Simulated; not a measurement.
# Au4Ca2, r2SCAN: a self-consistent calculation at fixed positions

Program: an electronic-structure code (development build), plane waves with its own PAW datasets. The cell is a known structure type with other elements put in, at an estimated volume. It was generated, and needn't be a real material.

## Input

Lengths are in Å, energies in eV and positions fractional. Keys for the starting density, mixing and convergence are left out.

```yaml
crystal:
  lattice:
    - [5.921066, 0.0, 0.0]
    - [0.0, 6.179169, 0.0]
    - [0.0, 0.0, 3.90481]
  atoms:
    - { symbol: Au, position: [0.275, 0.325, 0.0] }
    - { symbol: Au, position: [0.725, 0.675, 0.0] }
    - { symbol: Au, position: [0.775, 0.175, 0.5] }
    - { symbol: Au, position: [0.225, 0.825, 0.5] }
    - { symbol: Ca, position: [0.0, 0.0, 0.0] }
    - { symbol: Ca, position: [0.5, 0.5, 0.5] }
kpoints:
  mp_grid: { grid: [3, 3, 5], shift: [0.5, 0.5, 0.0] }
magnetization:
  spin_polarized: false
scf:
  occupations: { method: fermi_dirac }
  lower_state_search: "off"
hamiltonian:
  pseudopotentials: { kind: paw }
  xc: r2scan
basis:
  ecutwfc: 500
```

## Result

- Free energy: -56295.8092 eV per cell, -9382.6349 eV per atom (its zero depends on the PAW datasets)
- Energy extrapolated to zero smearing: -56295.8091 eV per cell
- Valence electrons: 96
- k-points at the start of the run: 12
- Spin: not polarised

Electrons near each atom are the smooth valence density's integral over a sphere (radii in Å: Au 1.40, Ca 1.40). The spheres may overlap, only waves up to 11 Å⁻¹ are summed, and the values aren't ionic charges.

| Atom | Electrons |
|---|---|
| Au 1 | 17.96 |
| Au 2 | 17.96 |
| Au 3 | 17.96 |
| Au 4 | 17.96 |
| Ca 5 | 9.01 |
| Ca 6 | 9.01 |

Long-wave Fourier components of the smooth valence density, as its integral over the cell times exp(-iG·r), in electrons:

| h k l | d, Å | Re | Im |
|---|---|---|---|
| 1 1 0 | 4.275 | 18.5 | 0.00 |
| 1 -1 0 | 4.275 | 18.5 | 0.00 |
| 0 1 1 | 3.301 | -11.0 | 0.00 |
| 0 1 -1 | 3.301 | -11.0 | 0.00 |
| 1 0 1 | 3.260 | 4.02 | 0.00 |
| 1 0 -1 | 3.260 | 4.02 | 0.00 |
| 0 2 0 | 3.090 | -16.8 | 0.00 |
| 2 0 0 | 2.961 | -33.0 | 0.00 |
| 1 1 1 | 2.883 | -40.0 | 0.00 |
| 1 1 -1 | 2.883 | -40.0 | 0.00 |
| 1 -1 1 | 2.883 | 40.0 | 0.00 |
| 1 -1 -1 | 2.883 | 40.0 | 0.00 |
| 1 2 0 | 2.739 | 34.5 | 0.00 |
| 1 -2 0 | 2.739 | -34.5 | 0.00 |

This state isn't known to be the ground state.
